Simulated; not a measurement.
# Ru2Te4, PBE: a self-consistent calculation at fixed positions

Program: an electronic-structure code (development build), plane waves with its own PAW datasets. The cell is a known structure type with other elements put in, then strained and with its atoms displaced. It was generated, and needn't be a real material.

## Input

Lengths are in Å, energies in eV and positions fractional. Keys for the starting density, mixing and convergence are left out.

```yaml
crystal:
  lattice:
    - [6.137319, -0.161846, -0.183326]
    - [-0.161846, 6.297946, 0.077245]
    - [-0.125306, 0.052798, 4.067516]
  atoms:
    - { symbol: Ru, position: [0.979404, 0.933711, 0.007245] }
    - { symbol: Ru, position: [0.456643, 0.52577, 0.472286] }
    - { symbol: Te, position: [0.260772, 0.319727, 0.989883] }
    - { symbol: Te, position: [0.208707, 0.84333, 0.411019] }
    - { symbol: Te, position: [0.676348, 0.674347, 0.979994] }
    - { symbol: Te, position: [0.834862, 0.218877, 0.458452] }
kpoints:
  mp_grid: { grid: [3, 3, 5], shift: [0.0, 0.5, 0.0] }
magnetization:
  spin_polarized: false
scf:
  occupations: { method: fermi_dirac }
  lower_state_search: "off"
hamiltonian:
  pseudopotentials: { kind: paw }
  xc: pbe
basis:
  ecutwfc: 420
```

## Result

- Free energy: -39675.1631 eV per cell, -6612.5272 eV per atom (its zero depends on the PAW datasets)
- Energy extrapolated to zero smearing: -39675.0757 eV per cell
- Valence electrons: 96
- k-points at the start of the run: 23
- Spin: not polarised

Electrons near each atom are the smooth valence density's integral over a sphere (radii in Å: Ru 1.40, Te 1.40). The spheres may overlap, only waves up to 11 Å⁻¹ are summed, and the values aren't ionic charges.

| Atom | Electrons |
|---|---|
| Ru 1 | 15.55 |
| Ru 2 | 15.27 |
| Te 3 | 14.09 |
| Te 4 | 14.44 |
| Te 5 | 14.27 |
| Te 6 | 13.98 |

Long-wave Fourier components of the smooth valence density, as its integral over the cell times exp(-iG·r), in electrons:

| h k l | d, Å | Re | Im |
|---|---|---|---|
| 0 1 0 | 6.290 | -2.90 | 5.70 |
| 1 0 0 | 6.123 | 3.85 | -4.81 |
| 1 -1 0 | 4.503 | 29.9 | 5.03 |
| 1 1 0 | 4.280 | 27.8 | -3.76 |
| 0 0 1 | 4.061 | 2.17 | -9.61 |
| 1 0 -1 | 3.481 | 12.4 | 5.18 |
| 0 1 1 | 3.448 | 6.36 | 1.89 |
| 0 1 -1 | 3.377 | 2.43 | 7.93 |
| 1 0 1 | 3.295 | 4.21 | 0.77 |
| 0 2 0 | 3.145 | -8.31 | 9.07 |
| 1 -1 -1 | 3.111 | 33.3 | -8.73 |
| 2 0 0 | 3.061 | -9.99 | 4.91 |
| 1 1 -1 | 2.985 | -29.4 | 16.8 |
| 1 -1 1 | 2.929 | 28.2 | 1.08 |

This state isn't known to be the ground state.
